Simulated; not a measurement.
# Li2O8P2Ni2, a composed functional: a self-consistent calculation at fixed positions

Program: an electronic-structure code (development build), plane waves with its own PAW datasets. The cell is disordered. It was generated, and needn't be a real material.

## Input

Lengths are in Å, energies in eV and positions fractional. Keys for the starting density, mixing and convergence are left out.

```yaml
crystal:
  lattice:
    - [4.937707, -0.382594, -1.212332]
    - [-0.434943, 5.201502, -0.054595]
    - [0.300958, 0.244812, 5.830017]
  atoms:
    - { symbol: Li, position: [0.661995, 0.339184, 0.440615] }
    - { symbol: Li, position: [0.331513, 0.176299, 0.837407] }
    - { symbol: O, position: [0.966816, 0.388829, 0.769874] }
    - { symbol: O, position: [0.541556, 0.672181, 0.962341] }
    - { symbol: O, position: [0.754971, 0.853969, 0.739462] }
    - { symbol: O, position: [0.598724, 0.785339, 0.434909] }
    - { symbol: P, position: [0.172778, 0.432932, 0.388002] }
    - { symbol: P, position: [0.727665, 0.999232, 0.159575] }
    - { symbol: O, position: [0.69875, 0.387576, 0.064286] }
    - { symbol: O, position: [0.125903, 0.704196, 0.694086] }
    - { symbol: O, position: [0.03556, 0.261356, 0.057791] }
    - { symbol: O, position: [0.475753, 0.583616, 0.66185] }
    - { symbol: Ni, position: [0.224573, 0.965743, 0.416228] }
    - { symbol: Ni, position: [0.029264, 0.703748, 0.039617] }
kpoints:
  mp_grid: { grid: [4, 4, 3], shift: [0.0, 0.0, 0.0] }
magnetization:
  spin_polarized: false
scf:
  occupations: { method: methfessel_paxton, width: 0.2915 }
  lower_state_search: "off"
hamiltonian:
  pseudopotentials: { kind: paw }
  xc: { exchange: { slater: 0.28, rpbe: 0.72 }, correlation: vwn5 }
basis:
  ecutwfc: 420
```

## Result

- Free energy: -18167.9724 eV per cell, -1297.7123 eV per atom (its zero depends on the PAW datasets)
- Energy extrapolated to zero smearing: -18167.9717 eV per cell
- Valence electrons: 100
- k-points at the start of the run: 26
- Spin: not polarised

Electrons near each atom are the smooth valence density's integral over a sphere (radii in Å: Li 1.40, O 0.95, P 1.39, Ni 1.38). The spheres may overlap, only waves up to 11 Å⁻¹ are summed, and the values aren't ionic charges.

| Atom | Electrons |
|---|---|
| Li 1 | 2.85 |
| Li 2 | 2.67 |
| O 3 | 5.40 |
| O 4 | 5.41 |
| O 5 | 5.35 |
| O 6 | 5.46 |
| P 7 | 4.39 |
| P 8 | 4.46 |
| O 9 | 5.47 |
| O 10 | 5.41 |
| O 11 | 5.51 |
| O 12 | 5.45 |
| Ni 13 | 17.34 |
| Ni 14 | 17.40 |

Long-wave Fourier components of the smooth valence density, as its integral over the cell times exp(-iG·r), in electrons:

| h k l | d, Å | Re | Im |
|---|---|---|---|
| 0 0 1 | 5.736 | 5.84 | -0.87 |
| 0 1 0 | 5.159 | -1.66 | 23.1 |
| 1 0 0 | 4.948 | 15.0 | -8.22 |
| 1 0 -1 | 4.154 | 20.9 | 16.7 |
| 1 -1 0 | 3.874 | -4.55 | -12.5 |
| 0 1 -1 | 3.840 | -13.2 | 12.1 |
| 0 1 1 | 3.831 | -21.0 | -9.45 |
| 1 -1 -1 | 3.453 | 5.83 | -3.63 |
| 1 0 1 | 3.439 | 10.0 | 10.8 |
| 1 1 0 | 3.329 | 2.24 | -8.46 |
| 1 1 -1 | 3.055 | 0.95 | 19.2 |
| 1 -1 1 | 3.013 | -15.7 | 2.19 |
| 0 0 2 | 2.868 | 17.5 | 1.33 |
| 1 1 1 | 2.731 | -9.32 | 11.9 |

This state isn't known to be the ground state.
